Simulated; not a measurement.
# TbO2, r2SCAN +U with spin-orbit coupling: a self-consistent calculation at fixed positions

Program: an electronic-structure code (development build), plane waves with its own PAW datasets. The cell is a known structure type with other elements put in, at an estimated volume. It was generated, and needn't be a real material.

## Input

Lengths are in Å, energies in eV and positions fractional. Keys for the starting density, mixing and convergence are left out.

```yaml
crystal:
  lattice:
    - [0.0, 2.61610147, 2.61610147]
    - [2.61610147, 0.0, 2.61610147]
    - [2.61610147, 2.61610147, 0.0]
  atoms:
    - { symbol: Tb, position: [0.0, 0.0, 0.0] }
    - { symbol: O, position: [0.25, 0.25, 0.25] }
    - { symbol: O, position: [0.75, 0.75, 0.75] }
kpoints:
  mp_grid: { grid: [6, 6, 6], shift: [0.0, 0.0, 0.0] }
magnetization:
  noncollinear: true
  spin_orbit: true
scf:
  occupations: { method: gaussian, width: 0.0966 }
hamiltonian:
  pseudopotentials: { kind: paw_fr }
  xc: r2scan
  hubbard:
    projectors: all-electron-ortho-atomic
    sites: [{ species: Tb, l: f, u: 3.21, j: 0.86 }]
basis:
  ecutwfc: 500
```

## Result

- Free energy: -11073.2627 eV per cell, -3691.0876 eV per atom (its zero depends on the PAW datasets)
- Energy extrapolated to zero smearing: -11073.2514 eV per cell
- Valence electrons: 31
- k-points at the start of the run: 112 (the crystal's symmetry wasn't imposed)
- Spin: spinor wavefunctions, with every site's spin moment under 0.01 μB

Electrons near each atom are the smooth valence density's integral over a sphere (radii in Å: Tb 1.40, O 0.95). The spheres may overlap, only waves up to 11 Å⁻¹ are summed, and the values aren't ionic charges.

| Atom | Electrons |
|---|---|
| Tb 1 | 17.02 |
| O 2 | 5.71 |
| O 3 | 5.71 |

Eigenvalues of the Hubbard occupation matrices (spin and orbital together):

- Tb 1 4f: 0.02 0.02 0.02 0.02 0.06 0.06 0.92 0.92 0.99 0.99 0.99 0.99 0.99 0.99

Long-wave Fourier components of the smooth valence density, as its integral over the cell times exp(-iG·r), in electrons:

| h k l | d, Å | Re | Im |
|---|---|---|---|
| 0 0 1 | 3.021 | 11.6 | 0.00 |
| 0 1 0 | 3.021 | 11.6 | 0.00 |
| 1 0 0 | 3.021 | 11.6 | 0.00 |
| 1 1 1 | 3.021 | 11.6 | 0.00 |
| 0 1 1 | 2.616 | 2.06 | 0.00 |
| 1 0 1 | 2.616 | 2.06 | 0.00 |
| 1 1 0 | 2.616 | 2.02 | 0.00 |
| 0 1 -1 | 1.850 | 12.2 | 0.00 |
| 1 0 -1 | 1.850 | 12.2 | 0.00 |
| 1 1 2 | 1.850 | 12.2 | 0.00 |
| 1 2 1 | 1.850 | 12.2 | 0.00 |
| 1 -1 0 | 1.850 | 12.1 | 0.00 |
| 2 1 1 | 1.850 | 12.2 | 0.00 |
| 0 1 2 | 1.578 | 5.07 | 0.00 |

A later search on this cell and these settings reached a state 1818 meV per atom lower, so the state above isn't the ground state. An open f shell has many self-consistent states, and a run often ends in a higher one.
